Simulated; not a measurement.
# Eu3NIr, r2SCAN: a self-consistent calculation at fixed positions

Program: an electronic-structure code (development build), plane waves with its own PAW datasets. The cell is a known structure type with other elements put in, at an estimated volume. It was generated, and needn't be a real material.

## Input

Lengths are in Å, energies in eV and positions fractional. Keys for the starting density, mixing and convergence are left out.

```yaml
crystal:
  lattice:
    - [4.885783, 0.0, 0.0]
    - [0.0, 4.885783, 0.0]
    - [0.0, 0.0, 4.885783]
  atoms:
    - { symbol: Eu, position: [0.5, 0.5, 0.0] }
    - { symbol: Eu, position: [0.0, 0.5, 0.5] }
    - { symbol: Eu, position: [0.5, 0.0, 0.5] }
    - { symbol: "N", position: [0.5, 0.5, 0.5] }
    - { symbol: Ir, position: [0.0, 0.0, 0.0] }
kpoints:
  mp_grid: { grid: [4, 4, 4], shift: [0.5, 0.5, 0.5] }
magnetization:
  spin_polarized: false
scf:
  occupations: { method: fermi_dirac }
  lower_state_search: standard
hamiltonian:
  pseudopotentials: { kind: paw }
  xc: r2scan
basis:
  ecutwfc: 500
```

## Result

- Free energy: -38655.6635 eV per cell, -7731.1327 eV per atom (its zero depends on the PAW datasets)
- Energy extrapolated to zero smearing: -38655.4943 eV per cell
- Valence electrons: 73
- k-points at the start of the run: 32 (the crystal's symmetry wasn't imposed)
- Spin: not polarised

Electrons near each atom are the smooth valence density's integral over a sphere (radii in Å: Eu 1.40, N 1.02, Ir 1.40). The spheres may overlap, only waves up to 11 Å⁻¹ are summed, and the values aren't ionic charges.

| Atom | Electrons |
|---|---|
| Eu 1 | 14.76 |
| Eu 2 | 14.76 |
| Eu 3 | 14.76 |
| N 4 | 4.90 |
| Ir 5 | 15.68 |

Long-wave Fourier components of the smooth valence density, as its integral over the cell times exp(-iG·r), in electrons:

| h k l | d, Å | Re | Im |
|---|---|---|---|
| 0 0 1 | 4.886 | -3.73 | 0.00 |
| 0 1 0 | 4.886 | -3.73 | 0.00 |
| 1 0 0 | 4.886 | -3.73 | 0.00 |
| 0 1 1 | 3.455 | 4.49 | 0.00 |
| 0 1 -1 | 3.455 | 4.50 | 0.00 |
| 1 0 1 | 3.455 | 4.49 | 0.00 |
| 1 0 -1 | 3.455 | 4.50 | 0.00 |
| 1 1 0 | 3.455 | 4.49 | 0.00 |
| 1 -1 0 | 3.455 | 4.50 | 0.00 |
| 1 1 1 | 2.821 | 33.1 | 0.00 |
| 1 1 -1 | 2.821 | 33.1 | 0.00 |
| 1 -1 1 | 2.821 | 33.1 | 0.00 |
| 1 -1 -1 | 2.821 | 33.1 | 0.00 |
| 0 0 2 | 2.443 | 34.1 | 0.00 |

This state isn't known to be the ground state.
